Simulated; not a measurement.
# F6Tl2KMo, PBE: a self-consistent calculation at fixed positions

Program: an electronic-structure code (development build), plane waves with its own PAW datasets. The cell is a crystal's, with a point defect. It was generated, and needn't be a real material.

## Input

Lengths are in Å, energies in eV and positions fractional. Keys for the starting density, mixing and convergence are left out.

```yaml
crystal:
  lattice:
    - [-0.001913, 4.505124, 4.503753]
    - [4.495381, 0.002218, 4.499622]
    - [4.498786, 4.504398, -0.001187]
  atoms:
    - { symbol: F, position: [0.781334, 0.253789, 0.182597] }
    - { symbol: F, position: [0.176689, 0.788482, 0.284853] }
    - { symbol: F, position: [0.236253, 0.762959, 0.764695] }
    - { symbol: F, position: [0.741075, 0.256981, 0.800137] }
    - { symbol: F, position: [0.250852, 0.194885, 0.77715] }
    - { symbol: F, position: [0.76574, 0.769668, 0.229297] }
    - { symbol: Tl, position: [0.484868, 0.491711, 0.535893] }
    - { symbol: Tl, position: [0.230733, 0.24307, 0.26476] }
    - { symbol: K, position: [0.720074, 0.775062, 0.736509] }
    - { symbol: Mo, position: [0.945655, 0.07299, 0.99357] }
kpoints:
  mp_grid: { grid: [4, 4, 4], shift: [0.0, 0.0, 0.0] }
magnetization:
  spin_polarized: false
scf:
  occupations: { method: fermi_dirac, width: 0.0167 }
  lower_state_search: "off"
hamiltonian:
  pseudopotentials: { kind: paw }
  xc: pbe
total_charge: 1
basis:
  ecutwfc: 420
```

## Result

- Free energy: -34239.8515 eV per cell, -3423.9852 eV per atom (its zero depends on the PAW datasets)
- Energy extrapolated to zero smearing: -34239.8348 eV per cell
- Valence electrons: 90
- k-points at the start of the run: 36
- Spin: not polarised

Electrons near each atom are the smooth valence density's integral over a sphere (radii in Å: F 0.96, Tl 1.40, K 1.40, Mo 1.40). The spheres may overlap, only waves up to 11 Å⁻¹ are summed, and the values aren't ionic charges.

| Atom | Electrons |
|---|---|
| F 1 | 6.87 |
| F 2 | 6.63 |
| F 3 | 6.65 |
| F 4 | 6.80 |
| F 5 | 6.68 |
| F 6 | 6.63 |
| Tl 7 | 11.24 |
| Tl 8 | 11.05 |
| K 9 | 7.78 |
| Mo 10 | 13.58 |

Long-wave Fourier components of the smooth valence density, as its integral over the cell times exp(-iG·r), in electrons:

| h k l | d, Å | Re | Im |
|---|---|---|---|
| 1 0 0 | 5.200 | 4.98 | -0.16 |
| 0 0 1 | 5.199 | 5.11 | -0.07 |
| 1 1 1 | 5.197 | 6.24 | 2.97 |
| 0 1 0 | 5.194 | 5.78 | -7.99 |
| 1 0 1 | 4.504 | 15.8 | 0.97 |
| 1 1 0 | 4.502 | 16.3 | -2.10 |
| 0 1 1 | 4.498 | 14.9 | -9.97 |
| 2 1 1 | 3.185 | 17.0 | 4.21 |
| 1 0 -1 | 3.184 | 15.5 | 15.0 |
| 1 1 2 | 3.183 | 18.6 | 0.91 |
| 0 1 -1 | 3.183 | 15.7 | -7.14 |
| 1 -1 0 | 3.182 | 15.2 | 2.34 |
| 1 2 1 | 3.180 | 16.1 | -8.51 |
| 2 1 0 | 2.716 | 1.94 | 2.18 |

This state isn't known to be the ground state.
